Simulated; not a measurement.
# Au3Y3In3, r2SCAN: a self-consistent calculation at fixed positions

Program: an electronic-structure code (development build), plane waves with its own PAW datasets. The cell is strained, with displaced atoms. It was generated, and needn't be a real material.

## Input

Lengths are in Å, energies in eV and positions fractional. Keys for the starting density, mixing and convergence are left out.

```yaml
crystal:
  lattice:
    - [3.79877, 6.725063, 0.112082]
    - [-3.930616, 6.801185, 0.14834]
    - [-0.018419, 0.07638, 3.905499]
  atoms:
    - { symbol: Au, position: [0.329853, 0.349087, 0.983982] }
    - { symbol: Au, position: [0.674527, 0.681624, 0.011276] }
    - { symbol: "Y", position: [0.595034, 0.409294, 0.519473] }
    - { symbol: "Y", position: [0.41457, 0.999532, 0.54427] }
    - { symbol: "Y", position: [0.003395, 0.573494, 0.475716] }
    - { symbol: Au, position: [0.006517, 0.011645, 0.50806] }
    - { symbol: In, position: [0.232422, 0.75691, 0.009182] }
    - { symbol: In, position: [0.782547, 0.980822, 0.009397] }
    - { symbol: In, position: [0.991765, 0.252957, 0.015998] }
kpoints:
  mp_grid: { grid: [3, 3, 5], shift: [0.0, 0.5, 0.0] }
magnetization:
  spin_polarized: false
scf:
  occupations: { method: fermi_dirac, width: 0.0264 }
  lower_state_search: "off"
hamiltonian:
  pseudopotentials: { kind: paw }
  xc: r2scan
basis:
  ecutwfc: 500
```

## Result

- Free energy: -67912.2875 eV per cell, -7545.8097 eV per atom (its zero depends on the PAW datasets)
- Energy extrapolated to zero smearing: -67912.2858 eV per cell
- Valence electrons: 129
- k-points at the start of the run: 23
- Spin: not polarised

Electrons near each atom are the smooth valence density's integral over a sphere (radii in Å: Au 1.40, Y 1.40, In 1.40). The spheres may overlap, only waves up to 11 Å⁻¹ are summed, and the values aren't ionic charges.

| Atom | Electrons |
|---|---|
| Au 1 | 17.96 |
| Au 2 | 17.98 |
| Y 3 | 8.77 |
| Y 4 | 8.77 |
| Y 5 | 8.84 |
| Au 6 | 18.17 |
| In 7 | 11.60 |
| In 8 | 11.60 |
| In 9 | 11.64 |

Long-wave Fourier components of the smooth valence density, as its integral over the cell times exp(-iG·r), in electrons:

| h k l | d, Å | Re | Im |
|---|---|---|---|
| 0 1 0 | 6.766 | 4.82 | 0.94 |
| 1 1 0 | 6.758 | 4.93 | 0.09 |
| 1 0 0 | 6.654 | 9.73 | 0.20 |
| 1 2 0 | 3.925 | 24.5 | -2.63 |
| 0 0 1 | 3.903 | 21.8 | 0.81 |
| 1 -1 0 | 3.864 | 26.2 | 6.84 |
| 2 1 0 | 3.860 | 27.4 | -8.21 |
| 1 1 1 | 3.438 | -13.9 | 4.15 |
| 0 1 1 | 3.421 | -10.4 | 5.45 |
| 1 0 1 | 3.384 | -7.74 | -2.70 |
| 0 2 0 | 3.383 | 3.46 | 4.28 |
| 2 2 0 | 3.379 | 5.07 | 1.54 |
| 1 0 -1 | 3.350 | -12.6 | 4.18 |
| 0 1 -1 | 3.342 | -15.1 | 2.17 |

This state isn't known to be the ground state.
